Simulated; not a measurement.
# In4W2, PBE with spin-orbit coupling: a self-consistent calculation at fixed positions

Program: an electronic-structure code (development build), plane waves with its own PAW datasets. The cell is a known structure type with other elements put in, at an estimated volume. It was generated, and needn't be a real material.

## Input

Lengths are in Å, energies in eV and positions fractional. Keys for the starting density, mixing and convergence are left out.

```yaml
crystal:
  lattice:
    - [0.0, 3.4610042, 0.0]
    - [4.64307717, -1.7305026, 0.0]
    - [-0.64310412, 1.7305026, -7.1083769]
  atoms:
    - { symbol: In, position: [0.138, 0.2519, 0.9759] }
    - { symbol: In, position: [0.862, 0.7481, 0.0241] }
    - { symbol: In, position: [0.5988, 0.8008, 0.6032] }
    - { symbol: In, position: [0.4012, 0.1992, 0.3968] }
    - { symbol: W, position: [0.8418, 0.3901, 0.7065], spin: 1, spin_axis: [-0.08757, 0.23563, -0.96789] }
    - { symbol: W, position: [0.1582, 0.6099, 0.2935], spin: -1, spin_axis: [-0.08757, 0.23563, -0.96789] }
kpoints:
  mp_grid: { grid: [6, 4, 3], shift: [0.5, 0.5, 0.5] }
magnetization:
  noncollinear: true
  spin_orbit: true
scf:
  occupations: { method: fermi_dirac, width: 0.0106 }
hamiltonian:
  pseudopotentials: { kind: paw_fr }
  xc: pbe
basis:
  ecutwfc: 420
```

## Result

- Free energy: -43210.5341 eV per cell, -7201.7557 eV per atom (its zero depends on the PAW datasets)
- Energy extrapolated to zero smearing: -43210.5329 eV per cell
- Valence electrons: 80
- k-points at the start of the run: 72
- Spin: spinor wavefunctions, with every site's spin moment under 0.01 μB

Electrons near each atom are the smooth valence density's integral over a sphere (radii in Å: In 1.40, W 1.40). The spheres may overlap, only waves up to 11 Å⁻¹ are summed, and the values aren't ionic charges.

| Atom | Electrons |
|---|---|
| In 1 | 11.95 |
| In 2 | 11.95 |
| In 3 | 11.79 |
| In 4 | 11.79 |
| W 5 | 12.53 |
| W 6 | 12.53 |

Long-wave Fourier components of the smooth valence density, as its integral over the cell times exp(-iG·r), in electrons:

| h k l | d, Å | Re | Im |
|---|---|---|---|
| 0 0 1 | 7.108 | -2.24 | 0.00 |
| 0 1 0 | 4.624 | -10.1 | 0.00 |
| 0 1 -1 | 4.046 | -4.80 | 0.00 |
| 0 1 1 | 3.726 | 2.68 | 0.00 |
| 0 0 2 | 3.554 | 6.18 | 0.00 |
| 1 -1 1 | 3.182 | 5.93 | 0.00 |
| 1 0 0 | 3.182 | 5.93 | 0.00 |
| 1 -1 0 | 3.139 | 1.78 | 0.00 |
| 1 0 1 | 3.139 | 1.79 | 0.00 |
| 0 1 -2 | 2.949 | -2.72 | 0.00 |
| 1 -1 2 | 2.716 | 29.5 | 0.00 |
| 1 0 -1 | 2.716 | 29.5 | 0.00 |
| 0 1 2 | 2.703 | 21.8 | 0.00 |
| 1 0 2 | 2.637 | 15.4 | 0.00 |

This state isn't known to be the ground state.
